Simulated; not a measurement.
# BrYO4Bi2B, r2SCAN: a self-consistent calculation at fixed positions

Program: an electronic-structure code (development build), plane waves with its own PAW datasets. The cell is a crystal's, with a point defect. It was generated, and needn't be a real material.

## Input

Lengths are in Å, energies in eV and positions fractional. Keys for the starting density, mixing and convergence are left out.

```yaml
crystal:
  lattice:
    - [3.852825, 0.000233, 0.018831]
    - [0.000233, 3.858259, 0.00797]
    - [0.044517, 0.018842, 9.083895]
  atoms:
    - { symbol: Br, position: [0.953927, 0.990808, 0.502143] }
    - { symbol: "Y", position: [0.023054, 0.016575, 0.9969] }
    - { symbol: O, position: [0.506123, 0.985134, 0.851953] }
    - { symbol: O, position: [0.952343, 0.526843, 0.854526] }
    - { symbol: O, position: [0.483165, 0.985527, 0.146676] }
    - { symbol: O, position: [0.954924, 0.523004, 0.156892] }
    - { symbol: Bi, position: [0.511006, 0.430713, 0.73235] }
    - { symbol: Bi, position: [0.552008, 0.480971, 0.283012] }
    - { symbol: B, position: [0.125142, 0.990222, 0.286783] }
kpoints:
  mp_grid: { grid: [5, 5, 2], shift: [0.0, 0.0, 0.5] }
magnetization:
  spin_polarized: false
scf:
  occupations: { method: fermi_dirac, width: 0.0708 }
  lower_state_search: "off"
hamiltonian:
  pseudopotentials: { kind: paw }
  xc: r2scan
basis:
  ecutwfc: 500
```

## Result

- Free energy: -33903.6954 eV per cell, -3767.0773 eV per atom (its zero depends on the PAW datasets)
- Energy extrapolated to zero smearing: -33903.6670 eV per cell
- Valence electrons: 75
- k-points at the start of the run: 25
- Spin: not polarised

Electrons near each atom are the smooth valence density's integral over a sphere (radii in Å: Br 1.40, Y 1.40, O 0.95, Bi 1.40, B 1.15). The spheres may overlap, only waves up to 11 Å⁻¹ are summed, and the values aren't ionic charges.

| Atom | Electrons |
|---|---|
| Br 1 | 6.26 |
| Y 2 | 8.99 |
| O 3 | 5.79 |
| O 4 | 5.76 |
| O 5 | 5.76 |
| O 6 | 5.80 |
| Bi 7 | 12.91 |
| Bi 8 | 13.04 |
| B 9 | 2.66 |

Long-wave Fourier components of the smooth valence density, as its integral over the cell times exp(-iG·r), in electrons:

| h k l | d, Å | Re | Im |
|---|---|---|---|
| 0 0 1 | 9.084 | 12.4 | -2.37 |
| 0 0 2 | 4.542 | -16.5 | 3.35 |
| 0 1 0 | 3.858 | -5.82 | -3.09 |
| 1 0 0 | 3.853 | -7.48 | 5.32 |
| 1 0 1 | 3.559 | 5.46 | -2.69 |
| 0 1 1 | 3.557 | 8.00 | 0.67 |
| 0 1 -1 | 3.546 | 2.62 | 1.81 |
| 1 0 -1 | 3.534 | 4.33 | 1.01 |
| 0 0 3 | 3.028 | -6.56 | 1.29 |
| 1 0 2 | 2.952 | 19.7 | -3.19 |
| 0 1 2 | 2.946 | 20.5 | 1.86 |
| 0 1 -2 | 2.934 | 21.3 | 3.95 |
| 1 0 -2 | 2.924 | 21.7 | -2.01 |
| 1 1 0 | 2.726 | 4.26 | -2.19 |

This state isn't known to be the ground state.
